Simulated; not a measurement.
# BYbPd3, r2SCAN: a self-consistent calculation at fixed positions

Program: an electronic-structure code (development build), plane waves with its own PAW datasets. The cell is a known structure type with other elements put in, at an estimated volume. It was generated, and needn't be a real material.

## Input

Lengths are in Å, energies in eV and positions fractional. Keys for the starting density, mixing and convergence are left out.

```yaml
crystal:
  lattice:
    - [4.264775, 0.0, 0.0]
    - [0.0, 4.264775, 0.0]
    - [0.0, 0.0, 4.264775]
  atoms:
    - { symbol: B, position: [0.5, 0.5, 0.5] }
    - { symbol: Yb, position: [0.0, 0.0, 0.0] }
    - { symbol: Pd, position: [0.0, 0.5, 0.5] }
    - { symbol: Pd, position: [0.5, 0.0, 0.5] }
    - { symbol: Pd, position: [0.5, 0.5, 0.0] }
kpoints:
  mp_grid: { grid: [4, 4, 4], shift: [0.0, 0.0, 0.0] }
magnetization:
  spin_polarized: false
scf:
  occupations: { method: fermi_dirac }
  lower_state_search: standard
hamiltonian:
  pseudopotentials: { kind: paw }
  xc: r2scan
basis:
  ecutwfc: 500
```

## Result

- Free energy: -34922.6946 eV per cell, -6984.5389 eV per atom (its zero depends on the PAW datasets)
- Energy extrapolated to zero smearing: -34922.5700 eV per cell
- Valence electrons: 81
- k-points at the start of the run: 10
- Spin: not polarised

Electrons near each atom are the smooth valence density's integral over a sphere (radii in Å: B 1.15, Yb 1.40, Pd 1.40). The spheres may overlap, only waves up to 11 Å⁻¹ are summed, and the values aren't ionic charges.

| Atom | Electrons |
|---|---|
| B 1 | 3.13 |
| Yb 2 | 22.08 |
| Pd 3 | 17.52 |
| Pd 4 | 17.52 |
| Pd 5 | 17.52 |

Long-wave Fourier components of the smooth valence density, as its integral over the cell times exp(-iG·r), in electrons:

| h k l | d, Å | Re | Im |
|---|---|---|---|
| 0 0 1 | 4.265 | 3.02 | 0.00 |
| 0 1 0 | 4.265 | 3.02 | 0.00 |
| 1 0 0 | 4.265 | 3.02 | 0.00 |
| 0 1 1 | 3.016 | 6.08 | 0.00 |
| 0 1 -1 | 3.016 | 6.08 | 0.00 |
| 1 0 1 | 3.016 | 6.08 | 0.00 |
| 1 0 -1 | 3.016 | 6.08 | 0.00 |
| 1 1 0 | 3.016 | 6.08 | 0.00 |
| 1 -1 0 | 3.016 | 6.08 | 0.00 |
| 1 1 1 | 2.462 | 42.5 | 0.00 |
| 1 1 -1 | 2.462 | 42.5 | 0.00 |
| 1 -1 1 | 2.462 | 42.5 | 0.00 |
| 1 -1 -1 | 2.462 | 42.5 | 0.00 |
| 0 0 2 | 2.132 | 37.6 | 0.00 |

This state isn't known to be the ground state.
